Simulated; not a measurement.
# Eu2As2Mn2F2, PBE: a self-consistent calculation at fixed positions

Program: an electronic-structure code (development build), plane waves with its own PAW datasets. The cell is strained, with displaced atoms. It was generated, and needn't be a real material.

## Input

Lengths are in Å, energies in eV and positions fractional. Keys for the starting density, mixing and convergence are left out.

```yaml
crystal:
  lattice:
    - [4.236206, 0.037193, -0.023687]
    - [0.037193, 4.191564, 0.039194]
    - [-0.052197, 0.086368, 9.114842]
  atoms:
    - { symbol: Eu, position: [0.525544, 0.995812, 0.350463], spin: 7.0 }
    - { symbol: Eu, position: [0.988631, 0.513013, 0.651976], spin: -7.0 }
    - { symbol: As, position: [0.98932, 0.503902, 0.16905], spin: 0.0 }
    - { symbol: As, position: [0.505486, 0.008367, 0.836011], spin: 0.0 }
    - { symbol: Mn, position: [0.994522, 0.005376, 0.999674], spin: 4.5 }
    - { symbol: Mn, position: [0.48884, 0.501228, 0.996934], spin: -4.5 }
    - { symbol: F, position: [0.494951, 0.490473, 0.502168], spin: 0.0 }
    - { symbol: F, position: [0.971549, 0.983116, 0.495246], spin: 0.0 }
kpoints:
  mp_grid: { grid: [4, 4, 2], shift: [0.0, 0.0, 0.5] }
magnetization:
  spin_polarized: true
scf:
  occupations: { method: fermi_dirac }
hamiltonian:
  pseudopotentials: { kind: paw }
  xc: pbe
basis:
  ecutwfc: 420
```

## Result

- Free energy: -36668.5715 eV per cell, -4583.5714 eV per atom (its zero depends on the PAW datasets)
- Energy extrapolated to zero smearing: -36668.4975 eV per cell
- Valence electrons: 108
- k-points at the start of the run: 16
- Spin: collinear
- Total spin moment of the cell: about 0.0 μB

Electrons near each atom are the smooth valence density's integral over a sphere (radii in Å: Eu 1.40, As 1.40, Mn 1.40, F 0.96). The spheres may overlap, only waves up to 11 Å⁻¹ are summed, and the values aren't ionic charges. The spin moments are the program's own, from other spheres that don't overlap.

| Atom | Electrons | Spin moment, μB |
|---|---|---|
| Eu 1 | 14.77 | 6.53 |
| Eu 2 | 14.74 | -6.61 |
| As 3 | 14.16 | -0.02 |
| As 4 | 14.21 | 0.02 |
| Mn 5 | 14.19 | 3.57 |
| Mn 6 | 14.19 | -3.58 |
| F 7 | 6.71 | 0.00 |
| F 8 | 6.73 | 0.00 |

Long-wave Fourier components of the smooth valence density, as its integral over the cell times exp(-iG·r), in electrons:

| h k l | d, Å | Re | Im |
|---|---|---|---|
| 0 0 1 | 9.113 | 11.0 | 0.10 |
| 0 0 2 | 4.557 | 17.1 | 1.27 |
| 1 0 0 | 4.236 | 0.03 | 4.58 |
| 0 1 0 | 4.191 | -0.01 | 0.95 |
| 1 0 -1 | 3.858 | -1.35 | -0.54 |
| 0 1 1 | 3.835 | 0.45 | -0.74 |
| 1 0 1 | 3.824 | 1.09 | -4.09 |
| 0 1 -1 | 3.780 | -0.10 | -2.27 |
| 1 0 -2 | 3.120 | -0.34 | 35.9 |
| 0 1 2 | 3.114 | 1.99 | 36.8 |
| 1 0 2 | 3.084 | -1.55 | -37.2 |
| 0 1 -2 | 3.056 | -0.34 | -36.8 |
| 0 0 3 | 3.038 | 8.38 | 0.94 |
| 1 1 0 | 3.006 | -8.19 | 4.58 |

This state isn't known to be the ground state.
